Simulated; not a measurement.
# NiO2H2ZnCo3F, r2SCAN +U: a self-consistent calculation at fixed positions

Program: an electronic-structure code (development build), plane waves with its own PAW datasets. The cell is a stack of two films. It was generated, and needn't be a real material.

## Input

Lengths are in Å, energies in eV and positions fractional. Keys for the starting density, mixing and convergence are left out.

```yaml
crystal:
  lattice:
    - [3.508017, 0.098596, 0.094704]
    - [-0.712605, 3.182659, -0.0108]
    - [0.245018, 0.030147, 8.972783]
  atoms:
    - { symbol: Ni, position: [0.320881, 0.742569, 0.262902], spin: 2.0 }
    - { symbol: O, position: [0.622366, 0.398411, 0.363002] }
    - { symbol: O, position: [0.969679, 0.066963, 0.180217] }
    - { symbol: H, position: [0.650866, 0.401685, 0.044725] }
    - { symbol: H, position: [0.968205, 0.045888, 0.080728] }
    - { symbol: Zn, position: [0.810545, 0.904775, 0.842089] }
    - { symbol: Co, position: [0.326495, 0.407297, 0.843119], spin: 3.0 }
    - { symbol: Co, position: [0.827978, 0.40757, 0.583165], spin: 3.0 }
    - { symbol: Co, position: [0.321401, 0.89219, 0.580238], spin: 3.0 }
    - { symbol: F, position: [0.316693, 0.433491, 0.588869] }
kpoints:
  mp_grid: { grid: [5, 6, 2], shift: [0.0, 0.0, 0.0] }
magnetization:
  spin_polarized: true
scf:
  occupations: { method: fermi_dirac, width: 0.022 }
hamiltonian:
  pseudopotentials: { kind: paw }
  xc: r2scan
  hubbard:
    projectors: all-electron-ortho-atomic
    sites:
      - { species: Co, l: d, u: 3.91, j: 0.49 }
      - { species: Ni, l: d, u: 1.95, j: 0.51 }
basis:
  ecutwfc: 500
```

## Result

- Free energy: -26527.1592 eV per cell, -2652.7159 eV per atom (its zero depends on the PAW datasets)
- Energy extrapolated to zero smearing: -26527.1579 eV per cell
- Valence electrons: 102
- k-points at the start of the run: 32
- Spin: collinear
- Total spin moment of the cell: about 7.9 μB

Electrons near each atom are the smooth valence density's integral over a sphere (radii in Å: Ni 1.38, O 0.95, H 0.66, Zn 1.40, Co 1.39, F 0.96). The spheres may overlap, only waves up to 11 Å⁻¹ are summed, and the values aren't ionic charges. The spin moments are the program's own, from other spheres that don't overlap.

| Atom | Electrons | Spin moment, μB |
|---|---|---|
| Ni 1 | 17.22 | 1.65 |
| O 2 | 5.59 | 0.35 |
| O 3 | 5.89 | 0.04 |
| H 4 | 0.51 | -0.05 |
| H 5 | 1.29 | 0.00 |
| Zn 6 | 11.73 | 0.00 |
| Co 7 | 16.66 | 1.78 |
| Co 8 | 18.00 | 1.72 |
| Co 9 | 19.18 | 1.49 |
| F 10 | 7.42 | 0.05 |

Long-wave Fourier components of the smooth valence density, as its integral over the cell times exp(-iG·r), in electrons:

| h k l | d, Å | Re | Im |
|---|---|---|---|
| 0 0 1 | 8.963 | -19.9 | 15.1 |
| 0 0 2 | 4.481 | -10.4 | -5.21 |
| 1 0 0 | 3.441 | -9.32 | -16.7 |
| 1 0 1 | 3.272 | 1.18 | 3.51 |
| 0 1 0 | 3.201 | -9.44 | 5.15 |
| 1 0 -1 | 3.156 | 8.15 | 1.49 |
| 0 1 1 | 3.019 | 18.8 | -7.40 |
| 0 1 -1 | 3.011 | -5.28 | 5.46 |
| 0 0 3 | 2.988 | -17.7 | 44.8 |
| 1 0 2 | 2.804 | 2.02 | 1.13 |
| 1 0 -2 | 2.660 | 4.43 | 17.7 |
| 0 1 2 | 2.611 | -2.74 | -15.4 |
| 1 -1 0 | 2.605 | -7.16 | 6.47 |
| 0 1 -2 | 2.599 | -1.96 | -5.98 |

This state isn't known to be the ground state.
